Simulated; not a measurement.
# Os2Hg4, PBEsol: a self-consistent calculation at fixed positions

Program: an electronic-structure code (development build), plane waves with its own PAW datasets. The cell is a known structure type with other elements put in, at an estimated volume. It was generated, and needn't be a real material.

## Input

Lengths are in Å, energies in eV and positions fractional. Keys for the starting density, mixing and convergence are left out.

```yaml
crystal:
  lattice:
    - [0.0, 4.9533529, 4.9533529]
    - [4.9533529, 0.0, 4.9533529]
    - [4.9533529, 4.9533529, 0.0]
  atoms:
    - { symbol: Os, position: [0.0, 0.0, 0.0] }
    - { symbol: Os, position: [0.25, 0.25, 0.25] }
    - { symbol: Hg, position: [0.125, 0.125, 0.125] }
    - { symbol: Hg, position: [0.625, 0.125, 0.125] }
    - { symbol: Hg, position: [0.125, 0.125, 0.625] }
    - { symbol: Hg, position: [0.125, 0.625, 0.125] }
kpoints:
  mp_grid: { grid: [3, 3, 3], shift: [0.0, 0.0, 0.0] }
magnetization:
  spin_polarized: false
scf:
  occupations: { method: gaussian, width: 0.0117 }
  lower_state_search: "off"
hamiltonian:
  pseudopotentials: { kind: paw }
  xc: pbesol
basis:
  ecutwfc: 420
```

## Result

- Free energy: -77150.5083 eV per cell, -12858.4181 eV per atom (its zero depends on the PAW datasets)
- Energy extrapolated to zero smearing: -77150.5083 eV per cell
- Valence electrons: 112
- k-points at the start of the run: 4
- Spin: not polarised

Electrons near each atom are the smooth valence density's integral over a sphere (radii in Å: Os 1.40, Hg 1.40). The spheres may overlap, only waves up to 11 Å⁻¹ are summed, and the values aren't ionic charges.

| Atom | Electrons |
|---|---|
| Os 1 | 16.67 |
| Os 2 | 16.67 |
| Hg 3 | 19.58 |
| Hg 4 | 19.58 |
| Hg 5 | 19.58 |
| Hg 6 | 19.58 |

Long-wave Fourier components of the smooth valence density, as its integral over the cell times exp(-iG·r), in electrons:

| h k l | d, Å | Re | Im |
|---|---|---|---|
| 0 0 1 | 5.720 | 38.0 | -38.0 |
| 0 1 0 | 5.720 | 38.0 | -38.0 |
| 1 0 0 | 5.720 | 38.0 | -38.0 |
| 1 1 1 | 5.720 | 38.0 | 38.0 |
| 0 1 -1 | 3.502 | 21.1 | 0.00 |
| 1 0 -1 | 3.502 | 21.1 | 0.00 |
| 1 1 2 | 3.502 | 21.1 | 0.00 |
| 1 2 1 | 3.502 | 21.1 | 0.00 |
| 1 -1 0 | 3.502 | 21.1 | 0.00 |
| 2 1 1 | 3.502 | 21.1 | 0.00 |
| 0 1 2 | 2.987 | -8.41 | -8.41 |
| 0 2 1 | 2.987 | -8.41 | -8.41 |
| 1 0 2 | 2.987 | -8.41 | -8.41 |
| 1 2 2 | 2.987 | -8.41 | 8.41 |

This state isn't known to be the ground state.
